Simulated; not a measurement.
# Si2Al3Dy2, PBE: a self-consistent calculation at fixed positions

Program: an electronic-structure code (development build), plane waves with its own PAW datasets. The cell matches entry 1535329 of the Crystallography Open Database, at 0.961 times its volume per atom.

## Input

Lengths are in Å, energies in eV and positions fractional. Keys for the starting density, mixing and convergence are left out.

```yaml
crystal:
  lattice:
    - [4.99481071, 1.98508545, 0.0]
    - [4.99481071, -1.98508545, 0.0]
    - [1.23310068, 0.0, -6.36984911]
  atoms:
    - { symbol: Si, position: [0.0933, 0.0933, 0.3604], spin: 0.0 }
    - { symbol: Si, position: [0.9067, 0.9067, 0.6396], spin: 0.0 }
    - { symbol: Al, position: [0.3055, 0.3055, 0.8658], spin: 0.0 }
    - { symbol: Al, position: [0.6945, 0.6945, 0.1342], spin: 0.0 }
    - { symbol: Dy, position: [0.61961, 0.61961, 0.67754], spin: 5.0 }
    - { symbol: Dy, position: [0.38039, 0.38039, 0.32246], spin: -5.0 }
    - { symbol: Al, position: [0.0, 0.0, 0.0], spin: 0.0 }
kpoints:
  mp_grid: { grid: [5, 5, 3], shift: [0.0, 0.0, 0.5] }
magnetization:
  spin_polarized: true
scf:
  occupations: { method: fermi_dirac }
hamiltonian:
  pseudopotentials: { kind: paw }
  xc: pbe
basis:
  ecutwfc: 420
```

## Result

- Free energy: -24098.4140 eV per cell, -3442.6306 eV per atom (its zero depends on the PAW datasets)
- Energy extrapolated to zero smearing: -24098.2348 eV per cell
- Valence electrons: 57
- k-points at the start of the run: 24
- Spin: collinear
- Total spin moment of the cell: about 0.0 μB

Electrons near each atom are the smooth valence density's integral over a sphere (radii in Å: Si 1.40, Al 1.40, Dy 1.40). The spheres may overlap, only waves up to 11 Å⁻¹ are summed, and the values aren't ionic charges. The spin moments are the program's own, from other spheres that don't overlap.

| Atom | Electrons | Spin moment, μB |
|---|---|---|
| Si 1 | 3.64 | 0.00 |
| Si 2 | 3.64 | 0.00 |
| Al 3 | 2.20 | 0.00 |
| Al 4 | 2.20 | 0.00 |
| Dy 5 | 17.99 | 4.75 |
| Dy 6 | 17.99 | -4.75 |
| Al 7 | 2.15 | 0.00 |

Long-wave Fourier components of the smooth valence density, as its integral over the cell times exp(-iG·r), in electrons:

| h k l | d, Å | Re | Im |
|---|---|---|---|
| 0 0 1 | 6.370 | -14.5 | 0.00 |
| 1 1 0 | 4.904 | 3.29 | 0.00 |
| 1 1 1 | 4.301 | 21.4 | 0.00 |
| 0 1 0 | 3.680 | -17.7 | 0.00 |
| 1 0 0 | 3.680 | -17.7 | 0.00 |
| 1 1 -1 | 3.571 | -23.7 | 0.00 |
| 0 1 1 | 3.290 | -9.11 | 0.00 |
| 1 0 1 | 3.290 | -9.11 | 0.00 |
| 0 0 2 | 3.185 | -16.1 | 0.00 |
| 0 1 -1 | 3.092 | 23.2 | 0.00 |
| 1 0 -1 | 3.092 | 23.2 | 0.00 |
| 1 1 2 | 2.938 | -18.8 | 0.00 |
| 1 2 0 | 2.524 | 13.9 | 0.00 |
| 2 1 0 | 2.524 | 13.9 | 0.00 |

This state isn't known to be the ground state. An open f shell has many self-consistent states, and a run often ends in a higher one.
